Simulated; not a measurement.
# F8Sr2Cu2, a composed functional: a self-consistent calculation at fixed positions

Program: an electronic-structure code (development build), plane waves with its own PAW datasets. The cell is a known structure type with other elements put in, at an estimated volume. It was generated, and needn't be a real material.

## Input

Lengths are in Å, energies in eV and positions fractional. Keys for the starting density, mixing and convergence are left out.

```yaml
crystal:
  lattice:
    - [4.375052, 0.0, 0.0]
    - [2.187526, -6.828443, 0.0]
    - [0.0, 0.0, -5.425807]
  atoms:
    - { symbol: F, position: [0.9321, 0.1358, 0.965] }
    - { symbol: F, position: [0.0679, 0.8642, 0.465] }
    - { symbol: F, position: [0.4812, 0.0376, 0.6635] }
    - { symbol: F, position: [0.5188, 0.9624, 0.1635] }
    - { symbol: F, position: [0.302, 0.396, 0.7573] }
    - { symbol: F, position: [0.698, 0.604, 0.2573] }
    - { symbol: F, position: [0.3291, 0.3418, 0.245] }
    - { symbol: F, position: [0.6709, 0.6582, 0.745] }
    - { symbol: Sr, position: [0.137, 0.726, 0.0] }
    - { symbol: Sr, position: [0.863, 0.274, 0.5] }
    - { symbol: Cu, position: [0.4074, 0.1852, 0.9761] }
    - { symbol: Cu, position: [0.5926, 0.8148, 0.4761] }
kpoints:
  mp_grid: { grid: [4, 3, 4], shift: [0.0, 0.5, 0.0] }
magnetization:
  spin_polarized: false
scf:
  occupations: { method: methfessel_paxton, width: 0.0283 }
  lower_state_search: "off"
hamiltonian:
  pseudopotentials: { kind: paw }
  xc: { exchange: r2scan, correlation: pbesol }
basis:
  ecutwfc: 500
```

## Result

- Free energy: -26897.8558 eV per cell, -2241.4880 eV per atom (its zero depends on the PAW datasets)
- Energy extrapolated to zero smearing: -26897.8553 eV per cell
- Valence electrons: 114
- k-points at the start of the run: 21
- Spin: not polarised

Electrons near each atom are the smooth valence density's integral over a sphere (radii in Å: F 0.96, Sr 1.40, Cu 1.40). The spheres may overlap, only waves up to 11 Å⁻¹ are summed, and the values aren't ionic charges.

| Atom | Electrons |
|---|---|
| F 1 | 6.74 |
| F 2 | 6.74 |
| F 3 | 6.79 |
| F 4 | 6.79 |
| F 5 | 6.77 |
| F 6 | 6.77 |
| F 7 | 6.79 |
| F 8 | 6.79 |
| Sr 9 | 7.89 |
| Sr 10 | 7.89 |
| Cu 11 | 19.48 |
| Cu 12 | 19.48 |

Long-wave Fourier components of the smooth valence density, as the integral over the cell of the density times exp(-iG·r), in electrons:

| h k l | d, Å | Re | Im |
|---|---|---|---|
| 0 1 0 | 6.828 | 15.5 | 0.00 |
| 0 1 1 | 4.248 | 6.16 | -25.4 |
| 0 1 -1 | 4.248 | -6.16 | -25.4 |
| 1 0 0 | 4.167 | -29.7 | 0.00 |
| 1 1 0 | 4.167 | -29.7 | 0.00 |
| 0 2 0 | 3.414 | -23.8 | 0.00 |
| 1 0 1 | 3.305 | 3.35 | -19.5 |
| 1 0 -1 | 3.305 | -3.35 | -19.5 |
| 1 1 1 | 3.305 | -3.35 | 19.5 |
| 1 1 -1 | 3.305 | 3.35 | 19.5 |
| 1 2 0 | 3.154 | 10.3 | 0.00 |
| 1 -1 0 | 3.154 | 10.3 | 0.00 |
| 0 2 1 | 2.890 | 9.16 | -30.3 |
| 0 2 -1 | 2.890 | -9.16 | -30.3 |

This state isn't known to be the ground state.
